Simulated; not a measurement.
# Na3Yb, r2SCAN: a self-consistent calculation at fixed positions

Program: an electronic-structure code (development build), plane waves with its own PAW datasets. The cell is a known structure type with other elements put in, at an estimated volume. It was generated, and needn't be a real material.

## Input

Lengths are in Å, energies in eV and positions fractional. Keys for the starting density, mixing and convergence are left out.

```yaml
crystal:
  lattice:
    - [4.487719, 0.0, 0.0]
    - [0.0, 4.487719, 0.0]
    - [0.0, 0.0, 4.487719]
  atoms:
    - { symbol: Na, position: [0.0, 0.5, 0.5] }
    - { symbol: Na, position: [0.5, 0.0, 0.5] }
    - { symbol: Na, position: [0.5, 0.5, 0.0] }
    - { symbol: Yb, position: [0.0, 0.0, 0.0] }
kpoints:
  mp_grid: { grid: [4, 4, 4], shift: [0.0, 0.0, 0.0] }
magnetization:
  spin_polarized: false
scf:
  occupations: { method: fermi_dirac }
  lower_state_search: standard
hamiltonian:
  pseudopotentials: { kind: paw }
  xc: r2scan
basis:
  ecutwfc: 500
```

## Result

- Free energy: -18269.1828 eV per cell, -4567.2957 eV per atom (its zero depends on the PAW datasets)
- Energy extrapolated to zero smearing: -18269.1172 eV per cell
- Valence electrons: 51
- k-points at the start of the run: 10
- Spin: not polarised

Electrons near each atom are the smooth valence density's integral over a sphere (radii in Å: Na 1.40, Yb 1.40). The spheres may overlap, only waves up to 11 Å⁻¹ are summed, and the values aren't ionic charges.

| Atom | Electrons |
|---|---|
| Na 1 | 8.49 |
| Na 2 | 8.49 |
| Na 3 | 8.49 |
| Yb 4 | 22.07 |

Long-wave Fourier components of the smooth valence density, as its integral over the cell times exp(-iG·r), in electrons:

| h k l | d, Å | Re | Im |
|---|---|---|---|
| 0 0 1 | 4.488 | 12.1 | 0.00 |
| 0 1 0 | 4.488 | 12.1 | 0.00 |
| 1 0 0 | 4.488 | 12.1 | 0.00 |
| 0 1 1 | 3.173 | 10.1 | 0.00 |
| 0 1 -1 | 3.173 | 10.1 | 0.00 |
| 1 0 1 | 3.173 | 10.1 | 0.00 |
| 1 0 -1 | 3.173 | 10.1 | 0.00 |
| 1 1 0 | 3.173 | 10.1 | 0.00 |
| 1 -1 0 | 3.173 | 10.1 | 0.00 |
| 1 1 1 | 2.591 | 33.6 | 0.00 |
| 1 1 -1 | 2.591 | 33.6 | 0.00 |
| 1 -1 1 | 2.591 | 33.6 | 0.00 |
| 1 -1 -1 | 2.591 | 33.6 | 0.00 |
| 0 0 2 | 2.244 | 30.8 | 0.00 |

This state isn't known to be the ground state.
